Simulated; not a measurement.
# FeNi, PBE: a self-consistent calculation at fixed positions

Program: an electronic-structure code (development build), plane waves with its own PAW datasets. The cell is strained, with displaced atoms. It was generated, and needn't be a real material.

## Input

Lengths are in Å, energies in eV and positions fractional. Keys for the starting density, mixing and convergence are left out.

```yaml
crystal:
  lattice:
    - [2.536485, 0.029494, 0.021549]
    - [0.029494, 2.503203, -0.008958]
    - [0.030473, -0.012667, 3.569552]
  atoms:
    - { symbol: Fe, position: [0.990672, 0.013223, 0.009934] }
    - { symbol: Ni, position: [0.505768, 0.499514, 0.504416] }
kpoints:
  mp_grid: { grid: [7, 7, 5], shift: [0.5, 0.5, 0.5] }
magnetization:
  spin_polarized: false
scf:
  occupations: { method: fermi_dirac }
  lower_state_search: "off"
hamiltonian:
  pseudopotentials: { kind: paw }
  xc: pbe
basis:
  ecutwfc: 420
```

## Result

- Free energy: -10319.7517 eV per cell, -5159.8759 eV per atom (its zero depends on the PAW datasets)
- Energy extrapolated to zero smearing: -10319.6638 eV per cell
- Valence electrons: 34
- k-points at the start of the run: 123
- Spin: not polarised

Electrons near each atom are the smooth valence density's integral over a sphere (radii in Å: Fe 1.40, Ni 1.38). The spheres may overlap, only waves up to 11 Å⁻¹ are summed, and the values aren't ionic charges.

| Atom | Electrons |
|---|---|
| Fe 1 | 15.94 |
| Ni 2 | 17.93 |

Long-wave Fourier components of the smooth valence density, as its integral over the cell times exp(-iG·r), in electrons:

| h k l | d, Å | Re | Im |
|---|---|---|---|
| 0 0 1 | 3.569 | -2.17 | -0.38 |
| 1 0 0 | 2.536 | -2.17 | 1.05 |
| 0 1 0 | 2.503 | -2.19 | -0.88 |
| 1 0 1 | 2.084 | 19.4 | -0.72 |
| 0 1 -1 | 2.056 | 19.2 | 0.15 |
| 1 0 -1 | 2.051 | 19.1 | 0.94 |
| 0 1 1 | 2.042 | 19.0 | -1.49 |
| 1 1 0 | 1.802 | 17.0 | -0.50 |
| 0 0 2 | 1.784 | 16.8 | -1.44 |
| 1 -1 0 | 1.761 | 16.5 | 0.67 |
| 1 1 1 | 1.613 | -1.95 | -0.05 |
| 1 1 -1 | 1.605 | -1.94 | 0.29 |
| 1 -1 1 | 1.590 | -1.93 | 1.07 |
| 1 -1 -1 | 1.568 | -2.05 | 1.37 |

This state isn't known to be the ground state.
